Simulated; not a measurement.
# CaAu2Ge2, a composed functional: a self-consistent calculation at fixed positions

Program: an electronic-structure code (development build), plane waves with its own PAW datasets. The cell is strained, with displaced atoms. It was generated, and needn't be a real material.

## Input

Lengths are in Å, energies in eV and positions fractional. Keys for the starting density, mixing and convergence are left out.

```yaml
crystal:
  lattice:
    - [0.004, 4.305113, -0.004953]
    - [4.353559, 0.004, -0.008943]
    - [2.189106, 2.160275, -4.99701]
  atoms:
    - { symbol: Ca, position: [0.988785, 0.993556, 0.00731] }
    - { symbol: Au, position: [0.783715, 0.23194, 0.473571] }
    - { symbol: Au, position: [0.249245, 0.702064, 0.536074] }
    - { symbol: Ge, position: [0.379577, 0.352163, 0.232531] }
    - { symbol: Ge, position: [0.634891, 0.644672, 0.744583] }
kpoints:
  mp_grid: { grid: [5, 5, 4], shift: [0.0, 0.0, 0.0] }
magnetization:
  spin_polarized: false
scf:
  occupations: { method: fermi_dirac }
  lower_state_search: "off"
hamiltonian:
  pseudopotentials: { kind: paw }
  xc: { exchange: slater, correlation: pbe }
basis:
  ecutwfc: 420
```

## Result

- Free energy: -35658.7890 eV per cell, -7131.7578 eV per atom (its zero depends on the PAW datasets)
- Energy extrapolated to zero smearing: -35658.7555 eV per cell
- Valence electrons: 76
- k-points at the start of the run: 51
- Spin: not polarised

Electrons near each atom are the smooth valence density's integral over a sphere (radii in Å: Ca 1.40, Au 1.40, Ge 1.40). The spheres may overlap, only waves up to 11 Å⁻¹ are summed, and the values aren't ionic charges.

| Atom | Electrons |
|---|---|
| Ca 1 | 8.45 |
| Au 2 | 18.11 |
| Au 3 | 18.07 |
| Ge 4 | 13.26 |
| Ge 5 | 13.45 |

Long-wave Fourier components of the smooth valence density, as its integral over the cell times exp(-iG·r), in electrons:

| h k l | d, Å | Re | Im |
|---|---|---|---|
| 0 0 1 | 4.990 | -22.2 | 0.65 |
| 0 1 1 | 3.996 | -14.1 | -2.05 |
| 0 1 0 | 3.984 | -9.22 | -0.42 |
| 1 0 1 | 3.956 | -7.12 | -0.59 |
| 1 0 0 | 3.950 | -5.46 | 0.86 |
| 1 1 1 | 3.064 | 1.10 | -0.69 |
| 1 -1 0 | 3.058 | 2.39 | 6.40 |
| 0 1 2 | 2.649 | 20.6 | 2.12 |
| 0 1 -1 | 2.638 | 24.3 | 0.97 |
| 1 0 2 | 2.635 | 10.5 | 1.96 |
| 1 0 -1 | 2.629 | 10.9 | -0.41 |
| 1 1 2 | 2.616 | 28.8 | 1.38 |
| 1 -1 -1 | 2.609 | 26.6 | -5.49 |
| 1 -1 1 | 2.606 | 22.2 | -6.79 |

This state isn't known to be the ground state.
